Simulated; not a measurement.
# Cu2O6C2H4, r2SCAN: a self-consistent calculation at fixed positions

Program: an electronic-structure code (development build), plane waves with its own PAW datasets. The cell is strained, with displaced atoms. It was generated, and needn't be a real material.

## Input

Lengths are in Å, energies in eV and positions fractional. Keys for the starting density, mixing and convergence are left out.

```yaml
crystal:
  lattice:
    - [3.290265, -0.002574, -0.065313]
    - [-0.004693, 6.189812, -0.033396]
    - [-1.639569, -0.038714, 7.119436]
  atoms:
    - { symbol: Cu, position: [0.509217, 0.505033, 0.502892] }
    - { symbol: Cu, position: [0.494135, 0.000725, 0.498694] }
    - { symbol: O, position: [0.092467, 0.753028, 0.438502] }
    - { symbol: O, position: [0.893924, 0.251341, 0.554096] }
    - { symbol: O, position: [0.429424, 0.438774, 0.232998] }
    - { symbol: O, position: [0.566434, 0.938868, 0.766526] }
    - { symbol: O, position: [0.578521, 0.563045, 0.774534] }
    - { symbol: O, position: [0.424229, 0.059023, 0.231142] }
    - { symbol: C, position: [0.414839, 0.247523, 0.152645] }
    - { symbol: C, position: [0.584138, 0.744833, 0.847667] }
    - { symbol: H, position: [0.394237, 0.248067, 0.998595] }
    - { symbol: H, position: [0.604351, 0.747885, 5.3e-05] }
    - { symbol: H, position: [0.039712, 0.750269, 0.315246] }
    - { symbol: H, position: [0.951206, 0.248421, 0.681146] }
kpoints:
  mp_grid: { grid: [6, 3, 3], shift: [0.0, 0.5, 0.5] }
magnetization:
  spin_polarized: false
scf:
  occupations: { method: gaussian, width: 0.0123 }
  lower_state_search: "off"
hamiltonian:
  pseudopotentials: { kind: paw }
  xc: r2scan
basis:
  ecutwfc: 500
```

## Result

- Free energy: -17236.1889 eV per cell, -1231.1564 eV per atom (its zero depends on the PAW datasets)
- Energy extrapolated to zero smearing: -17236.1879 eV per cell
- Valence electrons: 86
- k-points at the start of the run: 28
- Spin: not polarised

Electrons near each atom are the smooth valence density's integral over a sphere (radii in Å: Cu 1.40, O 0.95, C 1.06, H 0.66). The spheres may overlap, only waves up to 11 Å⁻¹ are summed, and the values aren't ionic charges.

| Atom | Electrons |
|---|---|
| Cu 1 | 18.74 |
| Cu 2 | 18.82 |
| O 3 | 5.93 |
| O 4 | 5.90 |
| O 5 | 5.89 |
| O 6 | 5.85 |
| O 7 | 6.00 |
| O 8 | 5.90 |
| C 9 | 5.15 |
| C 10 | 5.34 |
| H 11 | 0.85 |
| H 12 | 0.86 |
| H 13 | 1.34 |
| H 14 | 1.26 |

Long-wave Fourier components of the smooth valence density, as its integral over the cell times exp(-iG·r), in electrons:

| h k l | d, Å | Re | Im |
|---|---|---|---|
| 0 0 1 | 7.085 | -38.6 | -0.12 |
| 0 1 0 | 6.189 | 0.10 | 0.60 |
| 0 1 -1 | 4.687 | 7.38 | 0.27 |
| 0 1 1 | 4.636 | -7.86 | -0.79 |
| 0 0 2 | 3.543 | 18.5 | 0.34 |
| 1 0 -1 | 3.219 | 29.0 | -0.19 |
| 1 0 0 | 3.192 | -42.5 | 0.61 |
| 0 2 0 | 3.095 | 26.8 | -1.02 |
| 0 1 -2 | 3.089 | 12.5 | -0.23 |
| 0 1 2 | 3.060 | -12.6 | 0.30 |
| 1 1 -1 | 2.857 | -18.9 | 1.17 |
| 1 -1 -1 | 2.854 | 18.9 | 0.84 |
| 0 2 -1 | 2.848 | -21.9 | 0.30 |
| 1 -1 0 | 2.841 | 0.30 | -1.59 |

This state isn't known to be the ground state.
